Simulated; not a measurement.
# F6CrHg, PBE with spin-orbit coupling: a self-consistent calculation at fixed positions

Program: an electronic-structure code (development build), plane waves with its own PAW datasets. The cell matches entry 1525284 of the Crystallography Open Database, at 0.978 times its volume per atom.

## Input

Lengths are in Å, energies in eV and positions fractional. Keys for the starting density, mixing and convergence are left out.

```yaml
crystal:
  lattice:
    - [5.090473, 0.0, 0.0]
    - [-2.545237, 4.408481, 0.0]
    - [0.0, -2.938984, 4.720203]
  atoms:
    - { symbol: F, position: [0.2385, 0.857, 0.7855] }
    - { symbol: F, position: [0.9285, 0.167, 0.7855] }
    - { symbol: F, position: [0.6185, 0.547, 0.7855] }
    - { symbol: F, position: [0.7615, 0.143, 0.2145] }
    - { symbol: F, position: [0.0715, 0.833, 0.2145] }
    - { symbol: F, position: [0.3815, 0.453, 0.2145] }
    - { symbol: Cr, position: [0.0, 0.0, 0.0], spin: 3, spin_axis: [0.0, -0.52856, 0.8489] }
    - { symbol: Hg, position: [0.5, 0.0, 0.5] }
kpoints:
  mp_grid: { grid: [4, 5, 4], shift: [0.5, 0.0, 0.5] }
magnetization:
  noncollinear: true
  spin_orbit: true
scf:
  occupations: { method: fermi_dirac, width: 0.0432 }
hamiltonian:
  pseudopotentials: { kind: paw_fr }
  xc: pbe
basis:
  ecutwfc: 420
```

## Result

- Free energy: -22081.5240 eV per cell, -2760.1905 eV per atom (its zero depends on the PAW datasets)
- Energy extrapolated to zero smearing: -22081.5033 eV per cell
- Valence electrons: 76
- k-points at the start of the run: 40
- Spin: spinor wavefunctions
- Total spin moment of the cell: about (-0.1, -0.1, 2.0) μB

Electrons near each atom are the smooth valence density's integral over a sphere (radii in Å: F 0.96, Cr 1.40, Hg 1.40). The spheres may overlap, only waves up to 11 Å⁻¹ are summed, and the values aren't ionic charges. The spin moments are the program's own, under a smooth weight round each atom that overlaps its neighbours', so an atom can show some of a neighbour's spin and they needn't add up to the total.

| Atom | Electrons | Spin moment (x, y, z), μB |
|---|---|---|
| F 1 | 6.69 | 0.00, -0.01, 0.12 |
| F 2 | 6.69 | 0.00, -0.01, 0.12 |
| F 3 | 6.69 | 0.00, -0.01, 0.12 |
| F 4 | 6.69 | 0.00, -0.01, 0.12 |
| F 5 | 6.69 | 0.00, -0.01, 0.12 |
| F 6 | 6.69 | 0.00, -0.01, 0.12 |
| Cr 7 | 14.58 | -0.06, -0.11, 1.85 |
| Hg 8 | 18.46 | 0.00, 0.00, -0.03 |

Long-wave Fourier components of the smooth valence density, as its integral over the cell times exp(-iG·r), in electrons:

| h k l | d, Å | Re | Im |
|---|---|---|---|
| 0 0 1 | 4.720 | 3.72 | 0.00 |
| 1 -1 0 | 4.209 | -1.54 | 0.00 |
| 0 1 -1 | 4.209 | -1.54 | 0.00 |
| 1 0 0 | 4.209 | -1.54 | 0.00 |
| 0 1 0 | 3.742 | 26.6 | 0.00 |
| 1 -1 1 | 3.742 | 26.6 | 0.00 |
| 1 0 -1 | 3.742 | 26.6 | 0.00 |
| 1 -1 -1 | 2.760 | 19.6 | 0.00 |
| 1 0 1 | 2.760 | 19.6 | 0.00 |
| 0 1 -2 | 2.760 | 19.6 | 0.00 |
| 1 -2 1 | 2.545 | 4.51 | 0.00 |
| 1 1 -1 | 2.545 | 4.51 | 0.00 |
| 2 -1 0 | 2.545 | 4.51 | 0.00 |
| 0 1 1 | 2.383 | -3.86 | 0.00 |

This state isn't known to be the ground state.
